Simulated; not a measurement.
# Sb4Na2, PBE: a self-consistent calculation at fixed positions

Program: an electronic-structure code (development build), plane waves with its own PAW datasets. The cell is a slab in vacuum. It was generated, and needn't be a real material.

## Input

Lengths are in Å, energies in eV and positions fractional. Keys for the starting density, mixing and convergence are left out.

```yaml
crystal:
  lattice:
    - [5.206065, 0.0, 0.0]
    - [2.684551, 4.178488, 0.0]
    - [0.0, 0.0, 15.026823]
  atoms:
    - { symbol: Sb, position: [0.355807, 0.216407, 0.166655] }
    - { symbol: Sb, position: [0.397199, 0.389457, 0.359325] }
    - { symbol: Sb, position: [0.662177, 0.692961, 0.17032] }
    - { symbol: Sb, position: [0.639923, 0.779812, 0.373562] }
    - { symbol: Na, position: [0.086365, 0.950628, 0.068902] }
    - { symbol: Na, position: [0.98656, 0.992454, 0.242329] }
kpoints:
  mp_grid: { grid: [4, 4, 1], shift: [0.0, 0.5, 0.0] }
magnetization:
  spin_polarized: false
scf:
  occupations: { method: fermi_dirac }
  lower_state_search: "off"
hamiltonian:
  pseudopotentials: { kind: paw }
  xc: pbe
basis:
  ecutwfc: 420
```

## Result

- Free energy: -28906.0487 eV per cell, -4817.6748 eV per atom (its zero depends on the PAW datasets)
- Energy extrapolated to zero smearing: -28906.0008 eV per cell
- Valence electrons: 78
- k-points at the start of the run: 8
- Spin: not polarised

Electrons near each atom are the smooth valence density's integral over a sphere (radii in Å: Sb 1.40, Na 1.40). The spheres may overlap, only waves up to 11 Å⁻¹ are summed, and the values aren't ionic charges.

| Atom | Electrons |
|---|---|
| Sb 1 | 13.59 |
| Sb 2 | 13.20 |
| Sb 3 | 13.57 |
| Sb 4 | 13.17 |
| Na 5 | 8.30 |
| Na 6 | 8.44 |

Long-wave Fourier components of the smooth valence density, as its integral over the cell times exp(-iG·r), in electrons:

| h k l | d, Å | Re | Im |
|---|---|---|---|
| 0 0 1 | 15.027 | 3.15 | -59.8 |
| 0 0 2 | 7.513 | -19.9 | -3.63 |
| 0 0 3 | 5.009 | -3.86 | -13.0 |
| 1 1 0 | 4.457 | -10.1 | 0.85 |
| 1 0 0 | 4.380 | -15.6 | -0.58 |
| 1 1 1 | 4.273 | 5.04 | 2.94 |
| 1 1 -1 | 4.273 | 2.39 | -15.9 |
| 1 0 1 | 4.205 | 11.0 | 7.96 |
| 1 0 -1 | 4.205 | 9.66 | -18.1 |
| 0 1 0 | 4.178 | 6.31 | 5.92 |
| 0 1 1 | 4.026 | 13.0 | -5.32 |
| 0 1 -1 | 4.026 | 6.55 | 2.34 |
| 1 1 2 | 3.833 | -4.00 | -1.00 |
| 1 1 -2 | 3.833 | 14.5 | -2.58 |

This state isn't known to be the ground state.
